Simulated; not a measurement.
# Br4Be2, PBEsol: a self-consistent calculation at fixed positions

Program: an electronic-structure code (development build), plane waves with its own PAW datasets. The cell is a slab in vacuum. It was generated, and needn't be a real material.

## Input

Lengths are in Å, energies in eV and positions fractional. Keys for the starting density, mixing and convergence are left out.

```yaml
crystal:
  lattice:
    - [5.75448, 0.0, 0.0]
    - [0.205791, 5.579497, 0.0]
    - [0.0, 0.0, 19.35908814]
  atoms:
    - { symbol: Br, position: [0.730868, 0.421705, 0.55230751] }
    - { symbol: Br, position: [0.691311, 0.064848, 0.43907027] }
    - { symbol: Br, position: [0.277611, 0.501105, 0.44746103] }
    - { symbol: Br, position: [0.301036, 0.015738, 0.56092973] }
    - { symbol: Be, position: [0.01273, 0.25653, 0.49902551] }
    - { symbol: Be, position: [0.502029, 0.219734, 0.50042862] }
kpoints:
  mp_grid: { grid: [3, 3, 1], shift: [0.0, 0.0, 0.0] }
magnetization:
  spin_polarized: false
scf:
  occupations: { method: fermi_dirac }
  lower_state_search: "off"
hamiltonian:
  pseudopotentials: { kind: paw }
  xc: pbesol
efield:
  axis: 3
  dipole_correction: true
basis:
  ecutwfc: 420
```

## Result

- Free energy: -11130.7970 eV per cell, -1855.1328 eV per atom (its zero depends on the PAW datasets)
- Energy extrapolated to zero smearing: -11130.7970 eV per cell
- Valence electrons: 32
- k-points at the start of the run: 5
- Spin: not polarised

Electrons near each atom are the smooth valence density's integral over a sphere (radii in Å: Br 1.40, Be 1.31). The spheres may overlap, only waves up to 11 Å⁻¹ are summed, and the values aren't ionic charges.

| Atom | Electrons |
|---|---|
| Br 1 | 6.27 |
| Br 2 | 6.31 |
| Br 3 | 6.12 |
| Br 4 | 6.17 |
| Be 5 | 1.78 |
| Be 6 | 3.24 |

Long-wave Fourier components of the smooth valence density, as its integral over the cell times exp(-iG·r), in electrons:

| h k l | d, Å | Re | Im |
|---|---|---|---|
| 0 0 1 | 19.359 | -29.5 | -0.02 |
| 0 0 2 | 9.680 | 22.8 | 0.04 |
| 0 0 3 | 6.453 | -14.0 | -0.04 |
| 1 0 0 | 5.751 | -5.44 | -0.10 |
| 0 1 0 | 5.580 | 0.34 | -7.81 |
| 1 0 1 | 5.513 | 5.32 | 0.28 |
| 1 0 -1 | 5.513 | 4.63 | -0.10 |
| 0 1 1 | 5.361 | 0.10 | 7.66 |
| 0 1 -1 | 5.361 | -0.37 | 6.88 |
| 1 0 2 | 4.944 | -4.23 | -0.40 |
| 1 0 -2 | 4.944 | -3.27 | 0.26 |
| 0 0 4 | 4.840 | 5.24 | 0.03 |
| 0 1 2 | 4.834 | -0.81 | -6.51 |
| 0 1 -2 | 4.834 | 0.06 | -5.15 |

This state isn't known to be the ground state.
